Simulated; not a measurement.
# Ru2Er2Si2, r2SCAN: a self-consistent calculation at fixed positions

Program: an electronic-structure code (development build), plane waves with its own PAW datasets. The cell is a known structure type with other elements put in, at an estimated volume. It was generated, and needn't be a real material.

## Input

Lengths are in Å, energies in eV and positions fractional. Keys for the starting density, mixing and convergence are left out.

```yaml
crystal:
  lattice:
    - [4.05002823, 0.0, 0.0]
    - [0.0, 4.05002823, 0.0]
    - [0.0, 0.0, 6.65258337]
  atoms:
    - { symbol: Ru, position: [0.75, 0.25, 0.0] }
    - { symbol: Ru, position: [0.25, 0.75, 0.0] }
    - { symbol: Er, position: [0.25, 0.25, 0.676] }
    - { symbol: Er, position: [0.75, 0.75, 0.324] }
    - { symbol: Si, position: [0.25, 0.25, 0.173] }
    - { symbol: Si, position: [0.75, 0.75, 0.827] }
kpoints:
  mp_grid: { grid: [5, 5, 3], shift: [0.0, 0.0, 0.0] }
magnetization:
  spin_polarized: false
scf:
  occupations: { method: fermi_dirac, width: 0.1083 }
  lower_state_search: standard
hamiltonian:
  pseudopotentials: { kind: paw }
  xc: r2scan
basis:
  ecutwfc: 500
```

## Result

- Free energy: -37257.4636 eV per cell, -6209.5773 eV per atom (its zero depends on the PAW datasets)
- Energy extrapolated to zero smearing: -37257.0231 eV per cell
- Valence electrons: 84
- k-points at the start of the run: 38 (the crystal's symmetry wasn't imposed)
- Spin: not polarised

Electrons near each atom are the smooth valence density's integral over a sphere (radii in Å: Ru 1.40, Er 1.40, Si 1.40). The spheres may overlap, only waves up to 11 Å⁻¹ are summed, and the values aren't ionic charges.

| Atom | Electrons |
|---|---|
| Ru 1 | 15.77 |
| Ru 2 | 15.77 |
| Er 3 | 20.06 |
| Er 4 | 20.06 |
| Si 5 | 4.15 |
| Si 6 | 4.15 |

Long-wave Fourier components of the smooth valence density, as the integral over the cell of the density times exp(-iG·r), in electrons:

| h k l | d, Å | Re | Im |
|---|---|---|---|
| 0 0 1 | 6.653 | 14.0 | 0.00 |
| 0 1 1 | 3.459 | 25.5 | 0.01 |
| 0 1 -1 | 3.459 | -25.5 | 0.01 |
| 1 0 1 | 3.459 | 25.5 | -0.01 |
| 1 0 -1 | 3.459 | -25.5 | -0.01 |
| 0 0 2 | 3.326 | 0.83 | 0.00 |
| 1 1 0 | 2.864 | -11.6 | 0.00 |
| 1 -1 0 | 2.864 | 11.6 | 0.00 |
| 1 1 1 | 2.630 | 28.3 | 0.00 |
| 1 1 -1 | 2.630 | 28.3 | 0.00 |
| 1 -1 1 | 2.630 | -28.3 | 0.00 |
| 1 -1 -1 | 2.630 | -28.3 | 0.00 |
| 0 1 2 | 2.571 | -21.9 | 0.00 |
| 0 1 -2 | 2.571 | 21.9 | 0.00 |

This state isn't known to be the ground state. Spin polarisation was switched off, and a magnetic state may lie much lower.
